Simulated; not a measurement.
# Rh2SrB2, RPBE: a self-consistent calculation at fixed positions

Program: an electronic-structure code (development build), plane waves with its own PAW datasets. The cell is a known structure type with other elements put in, then strained and with its atoms displaced. It was generated, and needn't be a real material.

## Input

Lengths are in Å, energies in eV and positions fractional. Keys for the starting density, mixing and convergence are left out.

```yaml
crystal:
  lattice:
    - [0.038123, 3.973428, 0.071837]
    - [3.81024, 0.038123, 0.01223]
    - [1.90661, 1.902562, -5.596382]
  atoms:
    - { symbol: Rh, position: [0.74869, 0.200986, 0.526847], spin: 1, spin_axis: [-0.60195, -0.21723, 0.76842] }
    - { symbol: Rh, position: [0.268953, 0.736684, 0.516548], spin: 1, spin_axis: [-0.18848, 0.94846, -0.25473] }
    - { symbol: Sr, position: [0.986797, 0.005478, 0.980514] }
    - { symbol: B, position: [0.319009, 0.289433, 0.368497] }
    - { symbol: B, position: [0.672256, 0.679777, 0.636247] }
kpoints:
  mp_grid: { grid: [5, 5, 3], shift: [0.5, 0.5, 0.0] }
magnetization:
  noncollinear: true
  spin_orbit: false
scf:
  occupations: { method: fermi_dirac, width: 0.0168 }
hamiltonian:
  pseudopotentials: { kind: paw }
  xc: rpbe
basis:
  ecutwfc: 420
```

## Result

- Free energy: -16687.6941 eV per cell, -3337.5388 eV per atom (its zero depends on the PAW datasets)
- Energy extrapolated to zero smearing: -16687.6941 eV per cell
- Valence electrons: 50
- k-points at the start of the run: 38
- Spin: spinor wavefunctions, with every site's spin moment under 0.01 μB

Electrons near each atom are the smooth valence density's integral over a sphere (radii in Å: Rh 1.40, Sr 1.40, B 1.15). The spheres may overlap, only waves up to 11 Å⁻¹ are summed, and the values aren't ionic charges.

| Atom | Electrons |
|---|---|
| Rh 1 | 16.82 |
| Rh 2 | 16.82 |
| Sr 3 | 8.02 |
| B 4 | 2.94 |
| B 5 | 3.34 |

Long-wave Fourier components of the smooth valence density, as its integral over the cell times exp(-iG·r), in electrons:

| h k l | d, Å | Re | Im |
|---|---|---|---|
| 0 0 1 | 5.636 | -24.9 | 5.02 |
| 1 0 0 | 3.789 | 2.54 | 0.52 |
| 1 0 1 | 3.703 | 5.02 | 1.01 |
| 0 1 0 | 3.615 | 7.16 | 0.23 |
| 0 1 1 | 3.603 | 1.93 | 0.25 |
| 0 0 2 | 2.818 | 23.0 | -4.45 |
| 1 0 -1 | 2.780 | 8.38 | 0.04 |
| 1 1 1 | 2.776 | -13.2 | 0.93 |
| 1 -1 0 | 2.723 | -12.6 | 5.26 |
| 0 1 -1 | 2.683 | 3.30 | -1.35 |
| 1 0 2 | 2.681 | 5.83 | 1.29 |
| 0 1 2 | 2.667 | 6.88 | 0.91 |
| 1 1 0 | 2.520 | 20.0 | 2.52 |
| 1 -1 -1 | 2.472 | 20.1 | -1.99 |

This state isn't known to be the ground state.
